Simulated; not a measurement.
# PtCdN6C6, a composed functional: a self-consistent calculation at fixed positions

Program: an electronic-structure code (development build), plane waves with its own PAW datasets. The cell is strained, with displaced atoms. It was generated, and needn't be a real material.

## Input

Lengths are in Å, energies in eV and positions fractional. Keys for the starting density, mixing and convergence are left out.

```yaml
crystal:
  lattice:
    - [0.06522475, 5.50192458, 5.38089767]
    - [5.36066423, 0.00889569, 5.43722672]
    - [5.31127977, 5.50886917, 0.05828015]
  atoms:
    - { symbol: Pt, position: [0.00606087, 0.99459709, 0.99811441] }
    - { symbol: Cd, position: [0.49183538, 0.49666704, 0.50624552] }
    - { symbol: "N", position: [0.73235017, 0.69855709, 0.29507877] }
    - { symbol: "N", position: [0.28347739, 0.27771471, 0.72212235] }
    - { symbol: "N", position: [0.29075969, 0.71866634, 0.70330628] }
    - { symbol: "N", position: [0.71215289, 0.2863336, 0.29023335] }
    - { symbol: "N", position: [0.71505327, 0.28686577, 0.72300557] }
    - { symbol: "N", position: [0.30308646, 0.71746817, 0.27991723] }
    - { symbol: C, position: [0.81742711, 0.80413827, 0.18514673] }
    - { symbol: C, position: [0.19112141, 0.17909437, 0.82640758] }
    - { symbol: C, position: [0.19355061, 0.80780888, 0.82126774] }
    - { symbol: C, position: [0.80938725, 0.18514399, 0.18234079] }
    - { symbol: C, position: [0.80790784, 0.19815661, 0.80499242] }
    - { symbol: C, position: [0.19235527, 0.81339693, 0.17899373] }
kpoints:
  mp_grid: { grid: [3, 3, 3], shift: [0.5, 0.0, 0.0] }
magnetization:
  spin_polarized: false
scf:
  occupations: { method: cold, width: 0.041 }
  lower_state_search: "off"
hamiltonian:
  pseudopotentials: { kind: paw }
  xc: { exchange: r2scan, correlation: pbesol }
basis:
  ecutwfc: 500
```

## Result

- Free energy: -24647.6176 eV per cell, -1760.5441 eV per atom (its zero depends on the PAW datasets)
- Energy extrapolated to zero smearing: -24647.6176 eV per cell
- Valence electrons: 92
- k-points at the start of the run: 14
- Spin: not polarised

Electrons near each atom are the smooth valence density's integral over a sphere (radii in Å: Pt 1.40, Cd 1.40, N 1.02, C 1.06). The spheres may overlap, only waves up to 11 Å⁻¹ are summed, and the values aren't ionic charges.

| Atom | Electrons |
|---|---|
| Pt 1 | 17.81 |
| Cd 2 | 18.67 |
| N 3 | 5.68 |
| N 4 | 5.71 |
| N 5 | 5.51 |
| N 6 | 5.48 |
| N 7 | 5.89 |
| N 8 | 5.32 |
| C 9 | 5.21 |
| C 10 | 5.27 |
| C 11 | 5.00 |
| C 12 | 4.91 |
| C 13 | 5.47 |
| C 14 | 4.63 |

Long-wave Fourier components of the smooth valence density, as its integral over the cell times exp(-iG·r), in electrons:

| h k l | d, Å | Re | Im |
|---|---|---|---|
| 1 1 1 | 6.279 | -0.15 | -0.15 |
| 0 1 0 | 6.266 | -0.76 | 0.13 |
| 0 0 1 | 6.187 | 0.06 | 0.98 |
| 1 0 0 | 6.176 | -0.90 | -1.29 |
| 1 0 1 | 5.501 | 50.8 | -1.27 |
| 1 1 0 | 5.379 | 50.4 | -0.18 |
| 0 1 1 | 5.302 | 50.7 | 0.46 |
| 2 1 1 | 3.846 | 19.2 | 2.41 |
| 0 1 -1 | 3.845 | 19.6 | 0.23 |
| 1 1 2 | 3.823 | 20.1 | -0.43 |
| 1 2 1 | 3.817 | 19.4 | 0.04 |
| 1 -1 0 | 3.812 | 19.3 | -1.66 |
| 1 0 -1 | 3.736 | 19.5 | 0.23 |
| 2 1 2 | 3.309 | -1.23 | -1.93 |

This state isn't known to be the ground state.
